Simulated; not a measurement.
# V2O4, PBE +U: a self-consistent calculation at fixed positions

Program: an electronic-structure code (development build), plane waves with its own PAW datasets. The cell is a known structure type with other elements put in, at an estimated volume. It was generated, and needn't be a real material.

## Input

Lengths are in Å, energies in eV and positions fractional. Keys for the starting density, mixing and convergence are left out.

```yaml
crystal:
  lattice:
    - [4.48176695, 0.0, 0.0]
    - [0.0, 4.48176695, 0.0]
    - [0.0, 0.0, 2.94609702]
  atoms:
    - { symbol: V, position: [0.0, 0.0, 0.0], spin: 1.0 }
    - { symbol: V, position: [0.5, 0.5, 0.5], spin: 1.0 }
    - { symbol: O, position: [0.304, 0.304, 0.0] }
    - { symbol: O, position: [0.696, 0.696, 0.0] }
    - { symbol: O, position: [0.804, 0.196, 0.5] }
    - { symbol: O, position: [0.196, 0.804, 0.5] }
kpoints:
  mp_grid: { grid: [4, 4, 6], shift: [0.0, 0.0, 0.5] }
magnetization:
  spin_polarized: true
scf:
  occupations: { method: gaussian, width: 0.0102 }
hamiltonian:
  pseudopotentials: { kind: paw }
  xc: pbe
  hubbard:
    projectors: all-electron-ortho-atomic
    sites: [{ species: V, l: d, u_eff: 5.06 }]
basis:
  ecutwfc: 420
```

## Result

- Free energy: -8090.1150 eV per cell, -1348.3525 eV per atom (its zero depends on the PAW datasets)
- Energy extrapolated to zero smearing: -8090.1150 eV per cell
- Valence electrons: 50
- k-points at the start of the run: 18
- Spin: collinear
- Total spin moment of the cell: about 2.0 μB

Electrons near each atom are the smooth valence density's integral over a sphere (radii in Å: V 1.40, O 0.95). The spheres may overlap, only waves up to 11 Å⁻¹ are summed, and the values aren't ionic charges. The spin moments are the program's own, from other spheres that don't overlap.

| Atom | Electrons | Spin moment, μB |
|---|---|---|
| V 1 | 13.27 | 0.88 |
| V 2 | 13.27 | 0.88 |
| O 3 | 5.80 | -0.06 |
| O 4 | 5.80 | -0.06 |
| O 5 | 5.80 | -0.06 |
| O 6 | 5.80 | -0.06 |

Long-wave Fourier components of the smooth valence density, as its integral over the cell times exp(-iG·r), in electrons:

| h k l | d, Å | Re | Im |
|---|---|---|---|
| 1 1 0 | 3.169 | 18.8 | 0.00 |
| 1 -1 0 | 3.169 | 18.8 | 0.00 |
| 0 1 1 | 2.462 | 8.70 | 0.00 |
| 0 1 -1 | 2.462 | 8.70 | 0.00 |
| 1 0 1 | 2.462 | 8.70 | 0.00 |
| 1 0 -1 | 2.462 | 8.70 | 0.00 |
| 0 2 0 | 2.241 | 1.90 | 0.00 |
| 2 0 0 | 2.241 | 1.90 | 0.00 |
| 1 1 1 | 2.158 | -11.9 | 0.00 |
| 1 1 -1 | 2.158 | -11.9 | 0.00 |
| 1 -1 1 | 2.158 | 11.9 | 0.00 |
| 1 -1 -1 | 2.158 | 11.9 | 0.00 |
| 1 2 0 | 2.004 | 7.43 | 0.00 |
| 1 -2 0 | 2.004 | -7.43 | 0.00 |

This state isn't known to be the ground state.
